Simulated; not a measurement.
# GeBr2, PBEsol: a self-consistent calculation at fixed positions

Program: an electronic-structure code (development build), plane waves with its own PAW datasets. The cell is a known structure type with other elements put in, at an estimated volume. It was generated, and needn't be a real material.

## Input

Lengths are in Å, energies in eV and positions fractional. Keys for the starting density, mixing and convergence are left out.

```yaml
crystal:
  lattice:
    - [1.869485, 3.238039, 0.0]
    - [-1.869485, 3.238039, 0.0]
    - [0.0, 0.0, 6.056589]
  atoms:
    - { symbol: Ge, position: [0.0, 0.0, 0.0] }
    - { symbol: Br, position: [0.3333, 0.3334, 0.25] }
    - { symbol: Br, position: [0.3334, 0.3333, 0.75] }
kpoints:
  mp_grid: { grid: [6, 6, 3], shift: [0.0, 0.0, 0.5] }
magnetization:
  spin_polarized: false
scf:
  occupations: { method: fermi_dirac, width: 0.014 }
  lower_state_search: "off"
hamiltonian:
  pseudopotentials: { kind: paw }
  xc: pbesol
basis:
  ecutwfc: 420
```

## Result

- Free energy: -9726.8687 eV per cell, -3242.2896 eV per atom (its zero depends on the PAW datasets)
- Energy extrapolated to zero smearing: -9726.8687 eV per cell
- Valence electrons: 28
- k-points at the start of the run: 34
- Spin: not polarised

Electrons near each atom are the smooth valence density's integral over a sphere (radii in Å: Ge 1.40, Br 1.40). The spheres may overlap, only waves up to 11 Å⁻¹ are summed, and the values aren't ionic charges.

| Atom | Electrons |
|---|---|
| Ge 1 | 12.76 |
| Br 2 | 6.17 |
| Br 3 | 6.17 |

Long-wave Fourier components of the smooth valence density, as its integral over the cell times exp(-iG·r), in electrons:

| h k l | d, Å | Re | Im |
|---|---|---|---|
| 0 0 1 | 6.057 | 12.4 | 0.00 |
| 0 1 0 | 3.238 | 6.73 | -5.67 |
| 1 0 0 | 3.238 | 6.73 | -5.67 |
| 1 1 0 | 3.238 | 6.74 | 5.67 |
| 0 0 2 | 3.028 | 3.85 | 0.00 |
| 0 1 1 | 2.856 | 9.34 | -0.07 |
| 0 1 -1 | 2.856 | 9.34 | -0.07 |
| 1 0 1 | 2.856 | 9.34 | -0.07 |
| 1 0 -1 | 2.856 | 9.34 | -0.07 |
| 1 1 1 | 2.856 | 9.34 | 0.07 |
| 1 1 -1 | 2.856 | 9.34 | 0.07 |
| 0 1 2 | 2.212 | 9.17 | 2.11 |
| 0 1 -2 | 2.212 | 9.17 | 2.11 |
| 1 0 2 | 2.212 | 9.17 | 2.11 |

This state isn't known to be the ground state.
